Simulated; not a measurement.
# O7Bi4Te, LDA with spin-orbit coupling: a self-consistent calculation at fixed positions

Program: an electronic-structure code (development build), plane waves with its own PAW datasets. The cell is a known structure type with other elements put in, at an estimated volume. It was generated, and needn't be a real material.

## Input

Lengths are in Å, energies in eV and positions fractional. Keys for the starting density, mixing and convergence are left out.

```yaml
crystal:
  lattice:
    - [0.0, 4.568951, 4.568951]
    - [4.568951, 0.0, 4.568951]
    - [4.568951, 4.568951, 0.0]
  atoms:
    - { symbol: O, position: [0.75, 0.75, 0.75] }
    - { symbol: O, position: [0.7468, 0.2532, 0.2532] }
    - { symbol: O, position: [0.7468, 0.2532, 0.7468] }
    - { symbol: O, position: [0.2532, 0.7468, 0.7468] }
    - { symbol: O, position: [0.2532, 0.7468, 0.2532] }
    - { symbol: O, position: [0.7468, 0.7468, 0.2532] }
    - { symbol: O, position: [0.2532, 0.2532, 0.7468] }
    - { symbol: Bi, position: [0.627, 0.627, 0.627] }
    - { symbol: Bi, position: [0.119, 0.627, 0.627] }
    - { symbol: Bi, position: [0.627, 0.627, 0.119] }
    - { symbol: Bi, position: [0.627, 0.119, 0.627] }
    - { symbol: Te, position: [0.0, 0.0, 0.0] }
kpoints:
  mp_grid: { grid: [4, 4, 4], shift: [0.0, 0.0, 0.0] }
magnetization:
  noncollinear: true
  spin_orbit: true
scf:
  occupations: { method: fermi_dirac, width: 0.0101 }
hamiltonian:
  pseudopotentials: { kind: paw_fr }
  xc: lda
basis:
  ecutwfc: 420
```

## Result

- Free energy: -59195.2408 eV per cell, -4932.9367 eV per atom (its zero depends on the PAW datasets)
- Energy extrapolated to zero smearing: -59195.2402 eV per cell
- Valence electrons: 118
- k-points at the start of the run: 8
- Spin: spinor wavefunctions, with every site's spin moment under 0.01 μB

Electrons near each atom are the smooth valence density's integral over a sphere (radii in Å: O 0.95, Bi 1.40, Te 1.40). The spheres may overlap, only waves up to 11 Å⁻¹ are summed, and the values aren't ionic charges.

| Atom | Electrons |
|---|---|
| O 1 | 6.18 |
| O 2 | 5.79 |
| O 3 | 5.79 |
| O 4 | 5.79 |
| O 5 | 5.79 |
| O 6 | 5.79 |
| O 7 | 5.79 |
| Bi 8 | 13.79 |
| Bi 9 | 13.79 |
| Bi 10 | 13.79 |
| Bi 11 | 13.79 |
| Te 12 | 13.97 |

Long-wave Fourier components of the smooth valence density, as its integral over the cell times exp(-iG·r), in electrons:

| h k l | d, Å | Re | Im |
|---|---|---|---|
| 0 0 1 | 5.276 | -3.65 | 22.6 |
| 0 1 0 | 5.276 | -3.65 | 22.6 |
| 1 0 0 | 5.276 | -3.65 | 22.6 |
| 1 1 1 | 5.276 | -3.65 | -22.6 |
| 0 1 1 | 4.569 | 16.5 | 0.00 |
| 1 0 1 | 4.569 | 16.5 | 0.00 |
| 1 1 0 | 4.569 | 16.5 | 0.00 |
| 0 1 -1 | 3.231 | 5.18 | 0.00 |
| 1 0 -1 | 3.231 | 5.18 | 0.00 |
| 1 1 2 | 3.231 | 5.18 | 0.00 |
| 1 2 1 | 3.231 | 5.18 | 0.00 |
| 1 -1 0 | 3.231 | 5.18 | 0.00 |
| 2 1 1 | 3.231 | 5.18 | 0.00 |
| 0 1 2 | 2.755 | 19.1 | 5.73 |

This state isn't known to be the ground state.
